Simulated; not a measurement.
# Pr4As4Br4, PBE: a self-consistent calculation at fixed positions

Program: an electronic-structure code (development build), plane waves with its own PAW datasets. The cell is a known structure type with other elements put in, then strained and with its atoms displaced. It was generated, and needn't be a real material.

## Input

Lengths are in Å, energies in eV and positions fractional. Keys for the starting density, mixing and convergence are left out.

```yaml
crystal:
  lattice:
    - [7.410798, 0.001396, 0.001018]
    - [0.000744, 3.950654, -0.000235]
    - [0.001335, -0.000579, 9.720918]
  atoms:
    - { symbol: Pr, position: [0.20968, 0.290275, 0.35556] }
    - { symbol: Pr, position: [0.272996, 0.775646, 0.815178] }
    - { symbol: Pr, position: [0.728632, 0.24738, 0.136671] }
    - { symbol: Pr, position: [0.767619, 0.699418, 0.65464] }
    - { symbol: As, position: [0.05187, 0.220072, 0.075918] }
    - { symbol: As, position: [0.417795, 0.769409, 0.542193] }
    - { symbol: As, position: [0.579026, 0.254123, 0.486003] }
    - { symbol: As, position: [0.906762, 0.747523, 0.965499] }
    - { symbol: Br, position: [0.118478, 0.286281, 0.65708] }
    - { symbol: Br, position: [0.40045, 0.693908, 0.144944] }
    - { symbol: Br, position: [0.616721, 0.279843, 0.865516] }
    - { symbol: Br, position: [0.943815, 0.773693, 0.346075] }
kpoints:
  mp_grid: { grid: [3, 5, 2], shift: [0.0, 0.5, 0.0] }
magnetization:
  spin_polarized: false
scf:
  occupations: { method: fermi_dirac }
  lower_state_search: "off"
hamiltonian:
  pseudopotentials: { kind: paw }
  xc: pbe
basis:
  ecutwfc: 420
```

## Result

- Free energy: -58304.6249 eV per cell, -4858.7187 eV per atom (its zero depends on the PAW datasets)
- Energy extrapolated to zero smearing: -58303.7108 eV per cell
- Valence electrons: 140
- k-points at the start of the run: 16
- Spin: not polarised

Electrons near each atom are the smooth valence density's integral over a sphere (radii in Å: Pr 1.40, As 1.40, Br 1.40). The spheres may overlap, only waves up to 11 Å⁻¹ are summed, and the values aren't ionic charges.

| Atom | Electrons |
|---|---|
| Pr 1 | 10.57 |
| Pr 2 | 10.54 |
| Pr 3 | 10.69 |
| Pr 4 | 10.56 |
| As 5 | 14.38 |
| As 6 | 14.43 |
| As 7 | 14.36 |
| As 8 | 14.27 |
| Br 9 | 6.28 |
| Br 10 | 6.14 |
| Br 11 | 6.22 |
| Br 12 | 6.22 |

Long-wave Fourier components of the smooth valence density, as its integral over the cell times exp(-iG·r), in electrons:

| h k l | d, Å | Re | Im |
|---|---|---|---|
| 0 0 1 | 9.721 | -1.86 | 1.12 |
| 1 0 0 | 7.411 | 2.08 | 1.81 |
| 1 0 1 | 5.894 | 29.7 | 0.58 |
| 1 0 -1 | 5.893 | 32.0 | 15.1 |
| 0 0 2 | 4.861 | 23.7 | -11.1 |
| 1 0 2 | 4.065 | 4.20 | 9.32 |
| 1 0 -2 | 4.064 | -14.2 | 7.63 |
| 0 1 0 | 3.951 | -2.46 | -0.26 |
| 2 0 0 | 3.705 | 2.95 | 0.50 |
| 0 1 -1 | 3.660 | 25.2 | 0.48 |
| 0 1 1 | 3.660 | -20.2 | -1.08 |
| 1 1 0 | 3.487 | 4.02 | -3.33 |
| 1 -1 0 | 3.486 | -0.98 | -0.66 |
| 2 0 1 | 3.463 | -4.86 | -1.35 |

This state isn't known to be the ground state.
